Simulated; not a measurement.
# Zn2Fe4O8, r2SCAN +U: a self-consistent calculation at fixed positions

Program: an electronic-structure code (development build), plane waves with its own PAW datasets. The cell is strained, with displaced atoms. It was generated, and needn't be a real material.

## Input

Lengths are in Å, energies in eV and positions fractional. Keys for the starting density, mixing and convergence are left out.

```yaml
crystal:
  lattice:
    - [-0.008034, 4.142984, 4.289252]
    - [4.130853, 0.046811, 4.234407]
    - [4.199169, 4.156454, -0.021504]
  atoms:
    - { symbol: Zn, position: [0.012969, 0.994887, 0.991128] }
    - { symbol: Zn, position: [0.259439, 0.242859, 0.252378] }
    - { symbol: Fe, position: [0.6364, 0.607423, 0.634476] }
    - { symbol: Fe, position: [0.128511, 0.64232, 0.610698] }
    - { symbol: Fe, position: [0.609635, 0.61836, 0.129033] }
    - { symbol: Fe, position: [0.619761, 0.132458, 0.626765] }
    - { symbol: O, position: [0.380024, 0.372246, 0.380891] }
    - { symbol: O, position: [0.380524, 0.858121, 0.889635] }
    - { symbol: O, position: [0.384731, 0.380818, 0.86025] }
    - { symbol: O, position: [0.870359, 0.380899, 0.872386] }
    - { symbol: O, position: [0.856344, 0.367328, 0.378146] }
    - { symbol: O, position: [0.881012, 0.866083, 0.868637] }
    - { symbol: O, position: [0.391047, 0.856033, 0.375742] }
    - { symbol: O, position: [0.878473, 0.857103, 0.394732] }
kpoints:
  mp_grid: { grid: [4, 4, 4], shift: [0.0, 0.0, 0.0] }
magnetization:
  spin_polarized: false
scf:
  occupations: { method: fermi_dirac }
  lower_state_search: "off"
hamiltonian:
  pseudopotentials: { kind: paw }
  xc: r2scan
  hubbard: { projectors: atomic, sites: [{ species: Fe, l: d, u_eff: 3.5 }] }
basis:
  ecutwfc: 500
```

## Result

- Free energy: -29128.1228 eV per cell, -2080.5802 eV per atom (its zero depends on the PAW datasets)
- Energy extrapolated to zero smearing: -29127.8892 eV per cell
- Valence electrons: 136
- k-points at the start of the run: 36
- Spin: not polarised

Electrons near each atom are the smooth valence density's integral over a sphere (radii in Å: Zn 1.40, Fe 1.40, O 0.95). The spheres may overlap, only waves up to 11 Å⁻¹ are summed, and the values aren't ionic charges.

| Atom | Electrons |
|---|---|
| Zn 1 | 12.51 |
| Zn 2 | 12.27 |
| Fe 3 | 15.84 |
| Fe 4 | 15.87 |
| Fe 5 | 15.92 |
| Fe 6 | 15.82 |
| O 7 | 5.71 |
| O 8 | 5.72 |
| O 9 | 5.67 |
| O 10 | 5.69 |
| O 11 | 5.66 |
| O 12 | 5.66 |
| O 13 | 5.70 |
| O 14 | 5.67 |

Eigenvalues of the Hubbard occupation matrices (for one spin):

- Fe 3 3d: 0.31 0.35 0.79 0.96 0.98
- Fe 4 3d: 0.31 0.40 0.71 0.98 0.99
- Fe 5 3d: 0.31 0.39 0.72 0.97 0.99
- Fe 6 3d: 0.30 0.34 0.83 0.95 0.97

Long-wave Fourier components of the smooth valence density, as the integral over the cell of the density times exp(-iG·r), in electrons:

| h k l | d, Å | Re | Im |
|---|---|---|---|
| 0 0 1 | 4.875 | -10.7 | 10.2 |
| 1 0 0 | 4.853 | -11.8 | 8.80 |
| 1 1 1 | 4.843 | -9.35 | -10.9 |
| 0 1 0 | 4.771 | -11.1 | 9.97 |
| 1 1 0 | 4.272 | 5.53 | -0.29 |
| 0 1 1 | 4.168 | 1.03 | 0.59 |
| 1 0 1 | 4.126 | -3.28 | 0.57 |
| 1 0 -1 | 3.011 | 17.0 | -2.62 |
| 2 1 1 | 2.980 | 16.6 | 1.42 |
| 1 2 1 | 2.957 | 16.4 | 0.89 |
| 0 1 -1 | 2.956 | 16.3 | 0.34 |
| 1 1 2 | 2.954 | 16.7 | 0.69 |
| 1 -1 0 | 2.911 | 16.3 | -5.41 |
| 2 1 0 | 2.577 | 22.4 | 21.6 |

This state isn't known to be the ground state. Spin polarisation was switched off, and a magnetic state may lie much lower.
